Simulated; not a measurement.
# HoIn, a composed functional: a self-consistent calculation at fixed positions

Program: an electronic-structure code (development build), plane waves with its own PAW datasets. The cell is a known structure type with other elements put in, at an estimated volume. It was generated, and needn't be a real material.

## Input

Lengths are in Å, energies in eV and positions fractional. Keys for the starting density, mixing and convergence are left out.

```yaml
crystal:
  lattice:
    - [3.787509, 0.0, 0.0]
    - [0.0, 3.787509, 0.0]
    - [0.0, 0.0, 3.787509]
  atoms:
    - { symbol: Ho, position: [0.5, 0.5, 0.5] }
    - { symbol: In, position: [0.0, 0.0, 0.0] }
kpoints:
  mp_grid: { grid: [3, 3, 3], shift: [0, 0, 0] }
magnetization:
  spin_polarized: false
scf:
  occupations: { method: fermi_dirac, width: 0.1059 }
hamiltonian:
  pseudopotentials: { kind: paw }
  xc: { preset: r2scan0, exx: 0.222 }
basis:
  ecutwfc: 500
```

## Result

The hybrid ran on the mesh above. Its free energy and density were then corrected to a 5×5×5 mesh, by adding the change that an r2SCAN run showed between the two meshes.

- Free energy: -16936.2444 eV per cell, -8468.1222 eV per atom (its zero depends on the PAW datasets)
- Valence electrons: 34
- Spin: not polarised

Electrons near each atom are the smooth valence density's integral over a sphere (radii in Å: Ho 1.40, In 1.40). The spheres may overlap, only waves up to 11 Å⁻¹ are summed, and the values aren't ionic charges.

| Atom | Electrons |
|---|---|
| Ho 1 | 18.75 |
| In 2 | 11.55 |

Long-wave Fourier components of the smooth valence density, as its integral over the cell times exp(-iG·r), in electrons:

| h k l | d, Å | Re | Im |
|---|---|---|---|
| 0 0 1 | 3.788 | -6.32 | 0.00 |
| 0 1 0 | 3.788 | -6.32 | 0.00 |
| 1 0 0 | 3.788 | -6.32 | 0.00 |
| 0 1 1 | 2.678 | 19.2 | 0.00 |
| 0 1 -1 | 2.678 | 19.2 | 0.00 |
| 1 0 1 | 2.678 | 19.2 | 0.00 |
| 1 0 -1 | 2.678 | 19.2 | 0.00 |
| 1 1 0 | 2.678 | 19.2 | 0.00 |
| 1 -1 0 | 2.678 | 19.2 | 0.00 |
| 1 1 1 | 2.187 | -5.18 | 0.00 |
| 1 1 -1 | 2.187 | -5.18 | 0.00 |
| 1 -1 1 | 2.187 | -5.14 | 0.00 |
| 1 -1 -1 | 2.187 | -5.18 | 0.00 |
| 0 0 2 | 1.894 | 13.2 | 0.00 |

This state isn't known to be the ground state.
